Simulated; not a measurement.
# PbOYb3, PBE: a self-consistent calculation at fixed positions

Program: an electronic-structure code (development build), plane waves with its own PAW datasets. The cell is disordered. It was generated, and needn't be a real material.

## Input

Lengths are in Å, energies in eV and positions fractional. Keys for the starting density, mixing and convergence are left out.

```yaml
crystal:
  lattice:
    - [5.424499, 0.142191, 0.419941]
    - [-0.937905, 4.656533, 0.35259]
    - [-0.352921, 0.416289, 4.945544]
  atoms:
    - { symbol: Pb, position: [0.513078, 0.205909, 0.200439] }
    - { symbol: O, position: [0.268198, 0.786094, 0.703137] }
    - { symbol: Yb, position: [0.121248, 0.245855, 0.772179] }
    - { symbol: Yb, position: [0.708706, 0.679588, 0.732435] }
    - { symbol: Yb, position: [0.126417, 0.675175, 0.208862] }
kpoints:
  mp_grid: { grid: [4, 4, 4], shift: [0.0, 0.5, 0.0] }
magnetization:
  spin_polarized: false
scf:
  occupations: { method: fermi_dirac }
  lower_state_search: "off"
hamiltonian:
  pseudopotentials: { kind: paw }
  xc: pbe
basis:
  ecutwfc: 420
```

## Result

- Free energy: -53860.3150 eV per cell, -10772.0630 eV per atom (its zero depends on the PAW datasets)
- Energy extrapolated to zero smearing: -53860.2209 eV per cell
- Valence electrons: 92
- k-points at the start of the run: 32
- Spin: not polarised

Electrons near each atom are the smooth valence density's integral over a sphere (radii in Å: Pb 1.40, O 0.95, Yb 1.40). The spheres may overlap, only waves up to 11 Å⁻¹ are summed, and the values aren't ionic charges.

| Atom | Electrons |
|---|---|
| Pb 1 | 12.16 |
| O 2 | 5.54 |
| Yb 3 | 22.14 |
| Yb 4 | 22.05 |
| Yb 5 | 22.11 |

Long-wave Fourier components of the smooth valence density, as its integral over the cell times exp(-iG·r), in electrons:

| h k l | d, Å | Re | Im |
|---|---|---|---|
| 1 0 0 | 5.364 | 12.3 | -13.6 |
| 0 0 1 | 4.900 | 7.58 | 15.4 |
| 0 1 0 | 4.627 | -13.0 | 10.9 |
| 1 -1 0 | 3.839 | 5.35 | -5.20 |
| 0 1 1 | 3.699 | 3.70 | -4.87 |
| 1 0 1 | 3.687 | -9.13 | -1.25 |
| 1 0 -1 | 3.553 | 15.0 | -9.19 |
| 1 1 0 | 3.243 | -16.3 | -1.26 |
| 1 -1 -1 | 3.210 | 16.6 | -44.1 |
| 0 1 -1 | 3.107 | -5.38 | -3.33 |
| 1 1 1 | 2.904 | 44.6 | -16.6 |
| 1 -1 1 | 2.864 | -22.2 | 38.4 |
| 2 0 0 | 2.682 | -10.6 | -38.4 |
| 1 1 -1 | 2.542 | -41.2 | 26.2 |

This state isn't known to be the ground state.
